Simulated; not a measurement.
# Se4Li2Nb2Ti6H4Al2, PBE: a self-consistent calculation at fixed positions

Program: an electronic-structure code (development build), plane waves with its own PAW datasets. The cell is a stack of two films. It was generated, and needn't be a real material.

## Input

Lengths are in Å, energies in eV and positions fractional. Keys for the starting density, mixing and convergence are left out.

```yaml
crystal:
  lattice:
    - [3.188506, -0.034779, -0.023304]
    - [0.170853, -15.953503, 0.296789]
    - [-0.047165, -0.122274, 6.433829]
  atoms:
    - { symbol: Se, position: [0.970312, 0.845623, 0.338802] }
    - { symbol: Se, position: [0.958405, 0.333635, 0.07031] }
    - { symbol: Se, position: [0.951498, 0.078925, 0.336122] }
    - { symbol: Se, position: [0.997922, 0.58366, 0.07327] }
    - { symbol: Li, position: [0.428546, 0.705788, 0.190958] }
    - { symbol: Li, position: [0.509089, 0.207835, 0.197201] }
    - { symbol: Nb, position: [0.489475, 0.965597, 0.212426] }
    - { symbol: Nb, position: [0.459038, 0.459648, 0.201517] }
    - { symbol: Ti, position: [0.824494, 0.778864, 0.842892] }
    - { symbol: Ti, position: [0.839057, 0.273762, 0.83136] }
    - { symbol: H, position: [0.834951, 0.34591, 0.550456] }
    - { symbol: H, position: [0.351965, 0.849834, 0.694589] }
    - { symbol: H, position: [0.868972, 0.710192, 0.550196] }
    - { symbol: H, position: [0.376771, 0.196822, 0.715574] }
    - { symbol: Ti, position: [0.863666, 0.903339, 0.573193] }
    - { symbol: Ti, position: [0.329246, 0.4076, 0.712505] }
    - { symbol: Ti, position: [0.815512, 0.146402, 0.56641] }
    - { symbol: Ti, position: [0.357564, 0.645085, 0.711281] }
    - { symbol: Al, position: [0.850788, 0.031841, 0.868037] }
    - { symbol: Al, position: [0.850201, 0.528657, 0.861016] }
kpoints:
  mp_grid: { grid: [6, 2, 3], shift: [0.0, 0.0, 0.0] }
magnetization:
  spin_polarized: false
scf:
  occupations: { method: fermi_dirac }
  lower_state_search: "off"
hamiltonian:
  pseudopotentials: { kind: paw }
  xc: pbe
basis:
  ecutwfc: 420
```

## Result

- Free energy: -47510.2516 eV per cell, -2375.5126 eV per atom (its zero depends on the PAW datasets)
- Energy extrapolated to zero smearing: -47509.9699 eV per cell
- Valence electrons: 178
- k-points at the start of the run: 20
- Spin: not polarised

Electrons near each atom are the smooth valence density's integral over a sphere (radii in Å: Se 1.40, Li 1.40, Nb 1.40, Ti 1.40, H 0.66, Al 1.40). The spheres may overlap, only waves up to 11 Å⁻¹ are summed, and the values aren't ionic charges.

| Atom | Electrons |
|---|---|
| Se 1 | 16.19 |
| Se 2 | 15.98 |
| Se 3 | 15.94 |
| Se 4 | 15.72 |
| Li 5 | 2.67 |
| Li 6 | 2.78 |
| Nb 7 | 11.55 |
| Nb 8 | 11.28 |
| Ti 9 | 10.75 |
| Ti 10 | 11.90 |
| H 11 | 0.60 |
| H 12 | 0.68 |
| H 13 | 0.62 |
| H 14 | 0.66 |
| Ti 15 | 12.16 |
| Ti 16 | 10.80 |
| Ti 17 | 11.72 |
| Ti 18 | 10.84 |
| Al 19 | 1.97 |
| Al 20 | 4.20 |

Long-wave Fourier components of the smooth valence density, as its integral over the cell times exp(-iG·r), in electrons:

| h k l | d, Å | Re | Im |
|---|---|---|---|
| 0 1 0 | 15.942 | 1.51 | -0.61 |
| 0 2 0 | 7.971 | 3.04 | 14.5 |
| 0 0 1 | 6.430 | 6.08 | -10.3 |
| 0 1 1 | 6.043 | -37.7 | -22.8 |
| 0 1 -1 | 5.886 | -38.6 | 11.2 |
| 0 3 0 | 5.314 | 0.52 | 2.75 |
| 0 2 1 | 5.100 | -2.50 | -25.5 |
| 0 2 -1 | 4.915 | -7.83 | 31.7 |
| 0 3 1 | 4.175 | 22.0 | 19.6 |
| 0 3 -1 | 4.022 | 24.9 | 5.51 |
| 0 4 0 | 3.986 | -27.9 | -15.1 |
| 0 4 1 | 3.446 | 8.15 | -20.9 |
| 0 4 -1 | 3.332 | 35.3 | -20.0 |
| 0 0 2 | 3.215 | -22.6 | -12.9 |

This state isn't known to be the ground state.
